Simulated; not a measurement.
# B2Os3Lu, PBE: a self-consistent calculation at fixed positions

Program: an electronic-structure code (development build), plane waves with its own PAW datasets. The cell is disordered. It was generated, and needn't be a real material.

## Input

Lengths are in Å, energies in eV and positions fractional. Keys for the starting density, mixing and convergence are left out.

```yaml
crystal:
  lattice:
    - [4.503796, 0.659282, 0.273979]
    - [-0.528838, 4.542255, -0.821862]
    - [-0.431267, 1.266725, 4.011443]
  atoms:
    - { symbol: B, position: [0.218302, 0.485917, 0.060858] }
    - { symbol: B, position: [0.987465, 0.060291, 0.165855] }
    - { symbol: Os, position: [0.489543, 0.638198, 0.45068] }
    - { symbol: Os, position: [0.735338, 0.45266, 0.987616] }
    - { symbol: Os, position: [0.984082, 0.641479, 0.46357] }
    - { symbol: Lu, position: [0.255134, 0.11241, 0.67293] }
kpoints:
  mp_grid: { grid: [4, 4, 4], shift: [0.5, 0.5, 0.5] }
magnetization:
  spin_polarized: false
scf:
  occupations: { method: fermi_dirac }
  lower_state_search: "off"
hamiltonian:
  pseudopotentials: { kind: paw }
  xc: pbe
basis:
  ecutwfc: 420
```

## Result

- Free energy: -49193.2275 eV per cell, -8198.8712 eV per atom (its zero depends on the PAW datasets)
- Energy extrapolated to zero smearing: -49193.1794 eV per cell
- Valence electrons: 79
- k-points at the start of the run: 32
- Spin: not polarised

Electrons near each atom are the smooth valence density's integral over a sphere (radii in Å: B 1.15, Os 1.40, Lu 1.40). The spheres may overlap, only waves up to 11 Å⁻¹ are summed, and the values aren't ionic charges.

| Atom | Electrons |
|---|---|
| B 1 | 2.89 |
| B 2 | 2.78 |
| Os 3 | 15.66 |
| Os 4 | 15.19 |
| Os 5 | 15.74 |
| Lu 6 | 23.24 |

Long-wave Fourier components of the smooth valence density, as its integral over the cell times exp(-iG·r), in electrons:

| h k l | d, Å | Re | Im |
|---|---|---|---|
| 0 1 0 | 4.602 | -11.9 | 0.89 |
| 1 0 0 | 4.559 | 0.70 | -9.94 |
| 0 0 1 | 4.189 | -17.6 | 10.0 |
| 0 1 1 | 3.333 | 9.88 | 1.45 |
| 1 1 0 | 3.269 | -7.42 | -21.4 |
| 1 -1 0 | 3.209 | 10.9 | -21.6 |
| 1 0 -1 | 3.089 | -14.1 | 17.0 |
| 1 0 1 | 3.080 | 14.6 | 14.7 |
| 0 1 -1 | 2.906 | -17.2 | -24.0 |
| 1 1 1 | 2.705 | 19.2 | -11.7 |
| 1 -1 -1 | 2.676 | -19.1 | -7.83 |
| 1 1 -1 | 2.466 | -2.38 | 9.01 |
| 1 -1 1 | 2.436 | 6.15 | 7.09 |
| 0 2 0 | 2.301 | 6.54 | -23.5 |

This state isn't known to be the ground state.
